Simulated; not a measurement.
# Ni2Li4F4, r2SCAN +U: a self-consistent calculation at fixed positions

Program: an electronic-structure code (development build), plane waves with its own PAW datasets. The cell is a known structure type with other elements put in, at an estimated volume. It was generated, and needn't be a real material.

## Input

Lengths are in Å, energies in eV and positions fractional. Keys for the starting density, mixing and convergence are left out.

```yaml
crystal:
  lattice:
    - [0.0, 2.909169, 0.0]
    - [7.836646, 0.0, 0.0]
    - [1.959161, 1.454584, -4.72439]
  atoms:
    - { symbol: Ni, position: [0.0, 0.25, 0.0] }
    - { symbol: Ni, position: [0.0, 0.75, 0.0] }
    - { symbol: Li, position: [0.293, 0.3965, 0.414] }
    - { symbol: Li, position: [0.293, 0.8965, 0.414] }
    - { symbol: Li, position: [0.707, 0.1035, 0.586] }
    - { symbol: Li, position: [0.707, 0.6035, 0.586] }
    - { symbol: F, position: [0.356, 0.178, 0.288] }
    - { symbol: F, position: [0.356, 0.678, 0.288] }
    - { symbol: F, position: [0.644, 0.322, 0.712] }
    - { symbol: F, position: [0.644, 0.822, 0.712] }
kpoints:
  mp_grid: { grid: [6, 3, 4], shift: [0.5, 0.5, 0.5] }
magnetization:
  spin_polarized: true
scf:
  occupations: { method: fermi_dirac }
hamiltonian:
  pseudopotentials: { kind: paw }
  xc: r2scan
  hubbard:
    projectors: all-electron-ortho-atomic
    sites: [{ species: Ni, l: d, u_eff: 2.64 }]
    double_counting: amf
total_charge: -2
basis:
  ecutwfc: 500
```

## Result

- Free energy: -15736.1861 eV per cell, -1573.6186 eV per atom (its zero depends on the PAW datasets)
- Energy extrapolated to zero smearing: -15736.1497 eV per cell
- Valence electrons: 78
- k-points at the start of the run: 36
- Spin: collinear
- Total spin moment of the cell: about 2.1 μB

Electrons near each atom are the smooth valence density's integral over a sphere (radii in Å: Ni 1.38, Li 1.40, F 0.96). The spheres may overlap, only waves up to 11 Å⁻¹ are summed, and the values aren't ionic charges. The spin moments are the program's own, from other spheres that don't overlap.

| Atom | Electrons | Spin moment, μB |
|---|---|---|
| Ni 1 | 17.95 | 0.95 |
| Ni 2 | 17.95 | 0.95 |
| Li 3 | 3.40 | 0.00 |
| Li 4 | 3.40 | 0.00 |
| Li 5 | 3.40 | 0.00 |
| Li 6 | 3.40 | 0.00 |
| F 7 | 6.85 | 0.03 |
| F 8 | 6.85 | 0.03 |
| F 9 | 6.85 | 0.03 |
| F 10 | 6.85 | 0.03 |

Long-wave Fourier components of the smooth valence density, as its integral over the cell times exp(-iG·r), in electrons:

| h k l | d, Å | Re | Im |
|---|---|---|---|
| 0 0 1 | 4.724 | 18.3 | 0.00 |
| 0 2 0 | 3.619 | -41.2 | 0.00 |
| 0 2 1 | 3.619 | -41.2 | 0.00 |
| 1 0 0 | 2.780 | 12.0 | 0.00 |
| 1 0 1 | 2.780 | 12.0 | 0.00 |
| 0 2 -1 | 2.455 | -11.6 | 0.00 |
| 0 2 2 | 2.455 | -11.6 | 0.00 |
| 0 0 2 | 2.362 | 10.6 | 0.00 |
| 1 -2 0 | 2.336 | -11.5 | 0.00 |
| 1 2 1 | 2.336 | -11.5 | 0.00 |
| 1 0 2 | 2.137 | 42.7 | 0.00 |
| 1 0 -1 | 2.137 | 42.6 | 0.00 |
| 1 2 0 | 2.094 | -20.8 | 0.00 |
| 1 -2 1 | 2.094 | -20.9 | 0.00 |

This state isn't known to be the ground state.
